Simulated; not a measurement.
# C2PtRb2, r2SCAN: a self-consistent calculation at fixed positions

Program: an electronic-structure code (development build), plane waves with its own PAW datasets. The cell matches entry 1526414 of the Crystallography Open Database, at 0.983 times its volume per atom.

## Input

Lengths are in Å, energies in eV and positions fractional. Keys for the starting density, mixing and convergence are left out.

```yaml
crystal:
  lattice:
    - [5.33723, 0.0, 0.0]
    - [-2.668615, 4.62218, 0.0]
    - [0.0, 0.0, 5.193779]
  atoms:
    - { symbol: C, position: [0.0, 0.0, 0.3794] }
    - { symbol: C, position: [0.0, 0.0, 0.6206] }
    - { symbol: Pt, position: [0.0, 0.0, 0.0] }
    - { symbol: Rb, position: [0.3333, 0.6667, 0.2758] }
    - { symbol: Rb, position: [0.6667, 0.3333, 0.7242] }
kpoints:
  mp_grid: { grid: [4, 4, 4], shift: [0.0, 0.0, 0.5] }
magnetization:
  spin_polarized: false
scf:
  occupations: { method: fermi_dirac }
  lower_state_search: "off"
hamiltonian:
  pseudopotentials: { kind: paw }
  xc: r2scan
basis:
  ecutwfc: 500
```

## Result

- Free energy: -19596.9328 eV per cell, -3919.3866 eV per atom (its zero depends on the PAW datasets)
- Energy extrapolated to zero smearing: -19596.9327 eV per cell
- Valence electrons: 44
- k-points at the start of the run: 20
- Spin: not polarised

Electrons near each atom are the smooth valence density's integral over a sphere (radii in Å: C 1.06, Pt 1.40, Rb 1.40). The spheres may overlap, only waves up to 11 Å⁻¹ are summed, and the values aren't ionic charges.

| Atom | Electrons |
|---|---|
| C 1 | 4.38 |
| C 2 | 4.38 |
| Pt 3 | 17.33 |
| Rb 4 | 7.48 |
| Rb 5 | 7.48 |

Long-wave Fourier components of the smooth valence density, as its integral over the cell times exp(-iG·r), in electrons:

| h k l | d, Å | Re | Im |
|---|---|---|---|
| 0 0 1 | 5.194 | 8.14 | 0.00 |
| 0 1 0 | 4.622 | 14.9 | 0.00 |
| 1 0 0 | 4.622 | 14.9 | 0.00 |
| 1 -1 0 | 4.622 | 14.9 | 0.00 |
| 0 1 1 | 3.453 | 17.5 | 0.00 |
| 0 1 -1 | 3.453 | 0.70 | 0.00 |
| 1 0 1 | 3.453 | 0.70 | 0.00 |
| 1 0 -1 | 3.453 | 17.5 | 0.00 |
| 1 -1 1 | 3.453 | 17.5 | 0.00 |
| 1 -1 -1 | 3.453 | 0.71 | 0.00 |
| 1 1 0 | 2.669 | 20.6 | 0.00 |
| 1 -2 0 | 2.669 | 20.6 | 0.00 |
| 2 -1 0 | 2.669 | 20.6 | 0.00 |
| 0 0 2 | 2.597 | 3.32 | 0.00 |

This state isn't known to be the ground state.
